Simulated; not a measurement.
# Ba2WO6Ag, PBE with spin-orbit coupling: a self-consistent calculation at fixed positions

Program: an electronic-structure code (development build), plane waves with its own PAW datasets. The cell is a known structure type with other elements put in, at an estimated volume. It was generated, and needn't be a real material.

## Input

Lengths are in Å, energies in eV and positions fractional. Keys for the starting density, mixing and convergence are left out.

```yaml
crystal:
  lattice:
    - [0.0, 4.143826, 4.143826]
    - [4.143826, 0.0, 4.143826]
    - [4.143826, 4.143826, 0.0]
  atoms:
    - { symbol: Ba, position: [0.25, 0.25, 0.25] }
    - { symbol: Ba, position: [0.75, 0.75, 0.75] }
    - { symbol: W, position: [0.0, 0.0, 0.0] }
    - { symbol: O, position: [0.7682, 0.2318, 0.2318] }
    - { symbol: O, position: [0.2318, 0.7682, 0.2318] }
    - { symbol: O, position: [0.2318, 0.7682, 0.7682] }
    - { symbol: O, position: [0.7682, 0.2318, 0.7682] }
    - { symbol: O, position: [0.2318, 0.2318, 0.7682] }
    - { symbol: O, position: [0.7682, 0.7682, 0.2318] }
    - { symbol: Ag, position: [0.5, 0.5, 0.5] }
kpoints:
  mp_grid: { grid: [4, 4, 4], shift: [0.0, 0.0, 0.0] }
magnetization:
  noncollinear: true
  spin_orbit: true
scf:
  occupations: { method: fermi_dirac }
hamiltonian:
  pseudopotentials: { kind: paw_fr }
  xc: pbe
basis:
  ecutwfc: 420
```

## Result

- Free energy: -33321.8903 eV per cell, -3332.1890 eV per atom (its zero depends on the PAW datasets)
- Energy extrapolated to zero smearing: -33321.8363 eV per cell
- Valence electrons: 89
- k-points at the start of the run: 8
- Spin: spinor wavefunctions, with every site's spin moment under 0.01 μB

Electrons near each atom are the smooth valence density's integral over a sphere (radii in Å: Ba 1.40, W 1.40, O 0.95, Ag 1.40). The spheres may overlap, only waves up to 11 Å⁻¹ are summed, and the values aren't ionic charges.

| Atom | Electrons |
|---|---|
| Ba 1 | 7.36 |
| Ba 2 | 7.36 |
| W 3 | 13.54 |
| O 4 | 5.71 |
| O 5 | 5.71 |
| O 6 | 5.71 |
| O 7 | 5.71 |
| O 8 | 5.71 |
| O 9 | 5.71 |
| Ag 10 | 18.12 |

Long-wave Fourier components of the smooth valence density, as its integral over the cell times exp(-iG·r), in electrons:

| h k l | d, Å | Re | Im |
|---|---|---|---|
| 0 0 1 | 4.785 | -1.83 | 0.00 |
| 0 1 0 | 4.785 | -1.83 | 0.00 |
| 1 0 0 | 4.785 | -1.83 | 0.00 |
| 1 1 1 | 4.785 | -1.83 | 0.00 |
| 0 1 1 | 4.144 | 24.3 | 0.00 |
| 1 0 1 | 4.144 | 24.3 | 0.00 |
| 1 1 0 | 4.144 | 24.3 | 0.00 |
| 0 1 -1 | 2.930 | 17.4 | 0.00 |
| 1 0 -1 | 2.930 | 17.4 | 0.00 |
| 1 1 2 | 2.930 | 17.4 | 0.00 |
| 1 2 1 | 2.930 | 17.4 | 0.00 |
| 1 -1 0 | 2.930 | 17.4 | 0.00 |
| 2 1 1 | 2.930 | 17.4 | 0.00 |
| 0 1 2 | 2.499 | -6.05 | 0.00 |

This state isn't known to be the ground state.
